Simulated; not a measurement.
# Sc, RPBE: a self-consistent calculation at fixed positions

Program: an electronic-structure code (development build), plane waves with its own PAW datasets. The system is an isolated atom, molecule or cluster in a periodic box.

## Input

Lengths are in Å, energies in eV and positions fractional. Keys for the starting density, mixing and convergence are left out.

```yaml
crystal:
  lattice:
    - [11.301494, 0.0, 0.0]
    - [0.0, 11.64938, 0.0]
    - [0.0, 0.0, 11.493045]
  atoms:
    - { symbol: Sc, position: [0.987825, 0.43979, 0.888947] }
kpoints:
  mp_grid: { grid: [1, 1, 1], shift: [0.0, 0.0, 0.0] }
magnetization:
  spin_polarized: false
scf:
  occupations: { method: cold, width: 0.0156 }
  lower_state_search: "off"
hamiltonian:
  pseudopotentials: { kind: paw }
  xc: rpbe
basis:
  ecutwfc: 420
```

## Result

- Free energy: -2135.9182 eV per cell, -2135.9182 eV per atom (its zero depends on the PAW datasets)
- Energy extrapolated to zero smearing: -2135.9134 eV per cell
- Valence electrons: 11
- k-points at the start of the run: 1
- Spin: not polarised

Electrons near each atom are the smooth valence density's integral over a sphere (radii in Å: Sc 1.40). The spheres may overlap, only waves up to 11 Å⁻¹ are summed, and the values aren't ionic charges.

| Atom | Electrons |
|---|---|
| Sc 1 | 9.18 |

Long-wave Fourier components of the smooth valence density, as its integral over the cell times exp(-iG·r), in electrons:

| h k l | d, Å | Re | Im |
|---|---|---|---|
| 0 1 0 | 11.649 | -9.64 | -3.83 |
| 0 0 1 | 11.493 | 7.94 | 6.66 |
| 1 0 0 | 11.302 | 10.3 | 0.79 |
| 0 1 1 | 8.181 | -4.66 | -8.64 |
| 0 1 -1 | 8.181 | -9.32 | 3.08 |
| 1 1 0 | 8.112 | -8.81 | -4.31 |
| 1 -1 0 | 8.112 | -9.36 | 2.91 |
| 1 0 1 | 8.058 | 7.00 | 6.85 |
| 1 0 -1 | 8.058 | 7.96 | -5.70 |
| 1 1 1 | 6.627 | -3.79 | -8.53 |
| 1 1 -1 | 6.627 | -9.06 | 2.24 |
| 1 -1 1 | 6.627 | -8.61 | -3.60 |
| 1 -1 -1 | 6.627 | -5.04 | 7.85 |
| 0 2 0 | 5.825 | 6.52 | 6.15 |

A later search on this cell and these settings reached a state 46 meV per atom lower, so the state above isn't the ground state.
